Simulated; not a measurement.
# Cu2TiAl, r2SCAN: a self-consistent calculation at fixed positions

Program: an electronic-structure code (development build), plane waves with its own PAW datasets. The cell is a crystal's, with a point defect. It was generated, and needn't be a real material.

## Input

Lengths are in Å, energies in eV and positions fractional. Keys for the starting density, mixing and convergence are left out.

```yaml
crystal:
  lattice:
    - [0.042801, 3.109617, 3.079957]
    - [3.124685, 0.077912, 3.044845]
    - [3.104528, 3.054348, 0.09807]
  atoms:
    - { symbol: Cu, position: [0.001628, 0.980331, 0.04551] }
    - { symbol: Ti, position: [0.520078, 0.560643, 0.428442] }
    - { symbol: Cu, position: [0.234983, 0.224731, 0.243269] }
    - { symbol: Al, position: [0.83447, 0.695558, 0.754895] }
kpoints:
  mp_grid: { grid: [5, 5, 5], shift: [0.5, 0.0, 0.0] }
magnetization:
  spin_polarized: false
scf:
  occupations: { method: cold, width: 0.1816 }
  lower_state_search: "off"
hamiltonian:
  pseudopotentials: { kind: paw }
  xc: r2scan
basis:
  ecutwfc: 500
```

## Result

- Free energy: -16306.8356 eV per cell, -4076.7089 eV per atom (its zero depends on the PAW datasets)
- Energy extrapolated to zero smearing: -16306.8323 eV per cell
- Valence electrons: 53
- k-points at the start of the run: 63
- Spin: not polarised

Electrons near each atom are the smooth valence density's integral over a sphere (radii in Å: Cu 1.40, Ti 1.40, Al 1.40). The spheres may overlap, only waves up to 11 Å⁻¹ are summed, and the values aren't ionic charges.

| Atom | Electrons |
|---|---|
| Cu 1 | 18.78 |
| Ti 2 | 11.05 |
| Cu 3 | 18.83 |
| Al 4 | 2.45 |

Long-wave Fourier components of the smooth valence density, as the integral over the cell of the density times exp(-iG·r), in electrons:

| h k l | d, Å | Re | Im |
|---|---|---|---|
| 1 1 1 | 3.606 | 2.37 | 11.8 |
| 1 0 0 | 3.540 | 9.42 | -13.9 |
| 0 1 0 | 3.483 | 10.0 | -9.49 |
| 0 0 1 | 3.453 | 8.30 | -22.5 |
| 0 1 1 | 3.093 | 6.97 | -5.03 |
| 1 0 1 | 3.041 | 6.00 | -3.57 |
| 1 1 0 | 3.011 | 6.20 | -5.49 |
| 2 1 1 | 2.188 | 28.3 | 1.47 |
| 1 2 1 | 2.180 | 27.8 | 2.44 |
| 1 1 2 | 2.176 | 27.0 | 0.69 |
| 1 -1 0 | 2.161 | 28.9 | -1.02 |
| 1 0 -1 | 2.136 | 27.5 | 1.17 |
| 0 1 -1 | 2.094 | 25.7 | 2.29 |
| 1 2 2 | 1.879 | 10.8 | -13.2 |

This state isn't known to be the ground state.
